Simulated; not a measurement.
# Na4Ag2As2, PBE: a self-consistent calculation at fixed positions

Program: an electronic-structure code (development build), plane waves with its own PAW datasets. The cell matches entry 7209310 of the Crystallography Open Database, at 1.015 times its volume per atom.

## Input

Lengths are in Å, energies in eV and positions fractional. Keys for the starting density, mixing and convergence are left out.

```yaml
crystal:
  lattice:
    - [4.417412, 3.698766, 0.0]
    - [4.417412, -3.698766, 0.0]
    - [0.0, 0.0, -5.618505]
  atoms:
    - { symbol: Na, position: [0.683, 0.963, 0.722] }
    - { symbol: Na, position: [0.317, 0.037, 0.222] }
    - { symbol: Na, position: [0.963, 0.683, 0.278] }
    - { symbol: Na, position: [0.037, 0.317, 0.778] }
    - { symbol: Ag, position: [0.5052, 0.5052, 0.0] }
    - { symbol: Ag, position: [0.4948, 0.4948, 0.5] }
    - { symbol: As, position: [0.2158, 0.7842, 0.75] }
    - { symbol: As, position: [0.7842, 0.2158, 0.25] }
kpoints:
  mp_grid: { grid: [3, 3, 3], shift: [0.5, 0.5, 0.0] }
magnetization:
  spin_polarized: false
scf:
  occupations: { method: fermi_dirac }
  lower_state_search: "off"
hamiltonian:
  pseudopotentials: { kind: paw }
  xc: pbe
basis:
  ecutwfc: 420
```

## Result

- Free energy: -30842.0462 eV per cell, -3855.2558 eV per atom (its zero depends on the PAW datasets)
- Energy extrapolated to zero smearing: -30842.0442 eV per cell
- Valence electrons: 104
- k-points at the start of the run: 8
- Spin: not polarised

Electrons near each atom are the smooth valence density's integral over a sphere (radii in Å: Na 1.40, Ag 1.40, As 1.40). The spheres may overlap, only waves up to 11 Å⁻¹ are summed, and the values aren't ionic charges.

| Atom | Electrons |
|---|---|
| Na 1 | 8.26 |
| Na 2 | 8.26 |
| Na 3 | 8.26 |
| Na 4 | 8.26 |
| Ag 5 | 18.17 |
| Ag 6 | 18.17 |
| As 7 | 14.08 |
| As 8 | 14.08 |

Long-wave Fourier components of the smooth valence density, as the integral over the cell of the density times exp(-iG·r), in electrons:

| h k l | d, Å | Re | Im |
|---|---|---|---|
| 0 1 0 | 5.672 | -18.8 | 0.00 |
| 1 0 0 | 5.672 | -18.8 | 0.00 |
| 1 1 0 | 4.417 | 37.4 | 0.00 |
| 0 1 1 | 3.992 | -13.3 | -1.96 |
| 0 1 -1 | 3.992 | 13.3 | -1.96 |
| 1 0 1 | 3.992 | 13.3 | -1.96 |
| 1 0 -1 | 3.992 | -13.3 | -1.96 |
| 1 -1 0 | 3.699 | 2.45 | 0.00 |
| 1 1 1 | 3.473 | 0.00 | -5.71 |
| 1 1 -1 | 3.473 | 0.00 | -5.71 |
| 1 -1 1 | 3.089 | -17.4 | 0.00 |
| 1 -1 -1 | 3.089 | 17.4 | 0.00 |
| 0 2 0 | 2.836 | 9.60 | 0.00 |
| 2 0 0 | 2.836 | 9.60 | 0.00 |

This state isn't known to be the ground state.
